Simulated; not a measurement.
# Tm2Ni2Sb2, LDA: a self-consistent calculation at fixed positions

Program: an electronic-structure code (development build), plane waves with its own PAW datasets. The cell is strained, with displaced atoms. It was generated, and needn't be a real material.

## Input

Lengths are in Å, energies in eV and positions fractional. Keys for the starting density, mixing and convergence are left out.

```yaml
crystal:
  lattice:
    - [-3.167508, 0.058069, 3.147393]
    - [3.239155, 0.038989, 3.21904]
    - [-0.01908, 6.415343, 0.097058]
  atoms:
    - { symbol: Tm, position: [0.015096, 0.036479, 0.477125], spin: 2, spin_axis: [-0.31662, 0.891, 0.32539] }
    - { symbol: Tm, position: [0.516551, 0.487465, 0.052794], spin: 2, spin_axis: [-0.31785, -0.89781, 0.30482] }
    - { symbol: Ni, position: [0.969905, 0.521569, 0.291571], spin: 2, spin_axis: [-0.31662, 0.891, 0.32539] }
    - { symbol: Ni, position: [0.526127, 0.931061, 0.712129], spin: 2, spin_axis: [-0.31785, -0.89781, 0.30482] }
    - { symbol: Sb, position: [0.995027, 0.009298, 0.001478] }
    - { symbol: Sb, position: [0.530448, 0.477566, 0.502812] }
kpoints:
  mp_grid: { grid: [4, 4, 3], shift: [0.0, 0.5, 0.0] }
magnetization:
  noncollinear: true
  spin_orbit: false
scf:
  occupations: { method: fermi_dirac }
hamiltonian:
  pseudopotentials: { kind: paw }
  xc: lda
basis:
  ecutwfc: 420
```

## Result

- Free energy: -49586.4515 eV per cell, -8264.4086 eV per atom (its zero depends on the PAW datasets)
- Energy extrapolated to zero smearing: -49586.0942 eV per cell
- Valence electrons: 112
- k-points at the start of the run: 24
- Spin: spinor wavefunctions
- Total spin moment of the cell: about (-2.2, 0.1, 2.2) μB

Electrons near each atom are the smooth valence density's integral over a sphere (radii in Å: Tm 1.40, Ni 1.38, Sb 1.40). The spheres may overlap, only waves up to 11 Å⁻¹ are summed, and the values aren't ionic charges. The spin moments are the program's own, under a smooth weight round each atom that overlaps its neighbours', so an atom can show some of a neighbour's spin and they needn't add up to the total.

| Atom | Electrons | Spin moment (x, y, z), μB |
|---|---|---|
| Tm 1 | 21.07 | -1.00, 0.04, 1.00 |
| Tm 2 | 20.94 | -0.96, 0.04, 0.96 |
| Ni 3 | 17.95 | -0.07, 0.00, 0.07 |
| Ni 4 | 17.61 | -0.07, 0.00, 0.07 |
| Sb 5 | 13.18 | -0.01, 0.00, 0.01 |
| Sb 6 | 13.37 | -0.01, 0.00, 0.01 |

Long-wave Fourier components of the smooth valence density, as its integral over the cell times exp(-iG·r), in electrons:

| h k l | d, Å | Re | Im |
|---|---|---|---|
| 0 0 1 | 6.413 | -9.26 | -9.52 |
| 0 1 0 | 4.566 | -1.67 | 0.68 |
| 1 0 0 | 4.464 | 0.22 | 8.30 |
| 0 1 1 | 3.750 | -17.3 | 32.1 |
| 1 0 1 | 3.709 | -12.8 | -25.2 |
| 0 1 -1 | 3.690 | -6.94 | -28.9 |
| 1 0 -1 | 3.620 | -14.1 | 25.7 |
| 0 0 2 | 3.207 | 22.6 | -5.37 |
| 1 -1 0 | 3.203 | 25.5 | 0.43 |
| 1 1 0 | 3.182 | 22.8 | -10.8 |
| 1 1 1 | 2.885 | 8.53 | -1.00 |
| 1 -1 1 | 2.873 | -6.45 | -7.35 |
| 1 -1 -1 | 2.858 | 17.5 | 3.76 |
| 1 1 -1 | 2.816 | 4.69 | 12.2 |

This state isn't known to be the ground state. An open f shell has many self-consistent states, and a run often ends in a higher one.
